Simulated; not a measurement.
# Mg4Mo4N8, PBE: a self-consistent calculation at fixed positions

Program: an electronic-structure code (development build), plane waves with its own PAW datasets. The cell is a slab in vacuum. It was generated, and needn't be a real material.

## Input

Lengths are in Å, energies in eV and positions fractional. Keys for the starting density, mixing and convergence are left out.

```yaml
crystal:
  lattice:
    - [10.61449, 0.0, 0.0]
    - [1.274371, -4.700937, 0.0]
    - [0.0, 0.0, 18.81412644]
  atoms:
    - { symbol: Mg, position: [0.000357, 0.960865, 0.43307937] }
    - { symbol: Mg, position: [0.980503, 0.487447, 0.50983459] }
    - { symbol: Mg, position: [0.482787, 0.724492, 0.46707175] }
    - { symbol: Mg, position: [0.461535, 0.269983, 0.5401295] }
    - { symbol: Mo, position: [0.733597, 0.270048, 0.48745443] }
    - { symbol: Mo, position: [0.706179, 0.814405, 0.56098621] }
    - { symbol: Mo, position: [0.237043, 0.17942, 0.4498226] }
    - { symbol: Mo, position: [0.224269, 0.715779, 0.52123349] }
    - { symbol: "N", position: [0.132525, 0.583049, 0.44119272] }
    - { symbol: "N", position: [0.099348, 0.093144, 0.51874399] }
    - { symbol: "N", position: [0.628711, 5.1e-05, 0.4746465] }
    - { symbol: "N", position: [0.587171, 0.539328, 0.55083124] }
    - { symbol: "N", position: [0.355252, 0.459566, 0.45680399] }
    - { symbol: "N", position: [0.328376, 0.987309, 0.53240682] }
    - { symbol: "N", position: [0.841958, 0.8926, 0.49271458] }
    - { symbol: "N", position: [0.813682, 0.426082, 0.56692064] }
kpoints:
  mp_grid: { grid: [2, 4, 1], shift: [0.5, 0.0, 0.0] }
magnetization:
  spin_polarized: false
scf:
  occupations: { method: fermi_dirac }
hamiltonian:
  pseudopotentials: { kind: paw }
  xc: pbe
basis:
  ecutwfc: 420
efield:
  axis: 3
  dipole_correction: true
```

## Result

- Free energy: -30584.7092 eV per cell, -1911.5443 eV per atom (its zero depends on the PAW datasets)
- Energy extrapolated to zero smearing: -30584.5737 eV per cell
- Valence electrons: 136
- k-points at the start of the run: 4
- Spin: not polarised

Electrons near each atom are the smooth valence density's integral over a sphere (radii in Å: Mg 1.40, Mo 1.40, N 1.02). The spheres may overlap, only waves up to 11 Å⁻¹ are summed, and the values aren't ionic charges.

| Atom | Electrons |
|---|---|
| Mg 1 | 9.41 |
| Mg 2 | 9.46 |
| Mg 3 | 9.48 |
| Mg 4 | 9.47 |
| Mo 5 | 13.36 |
| Mo 6 | 13.22 |
| Mo 7 | 13.18 |
| Mo 8 | 13.39 |
| N 9 | 4.96 |
| N 10 | 4.94 |
| N 11 | 4.96 |
| N 12 | 4.86 |
| N 13 | 4.91 |
| N 14 | 4.99 |
| N 15 | 4.99 |
| N 16 | 4.89 |

Long-wave Fourier components of the smooth valence density, as its integral over the cell times exp(-iG·r), in electrons:

| h k l | d, Å | Re | Im |
|---|---|---|---|
| 0 0 1 | 18.814 | -129 | -0.31 |
| 1 0 0 | 10.245 | -2.50 | -2.47 |
| 0 0 2 | 9.407 | 111 | 0.56 |
| 1 0 1 | 8.997 | -6.05 | -2.69 |
| 1 0 -1 | 8.997 | 11.3 | 7.94 |
| 1 0 2 | 6.929 | 12.1 | 6.33 |
| 1 0 -2 | 6.929 | -18.0 | -12.2 |
| 0 0 3 | 6.271 | -86.2 | -0.71 |
| 1 0 3 | 5.349 | -14.6 | -7.86 |
| 1 0 -3 | 5.349 | 20.8 | 14.2 |
| 2 0 0 | 5.122 | -14.6 | -7.27 |
| 2 0 1 | 4.942 | 13.5 | 2.98 |
| 2 0 -1 | 4.942 | 13.9 | 10.4 |
| 1 1 0 | 4.772 | 2.60 | 0.36 |

This state isn't known to be the ground state.
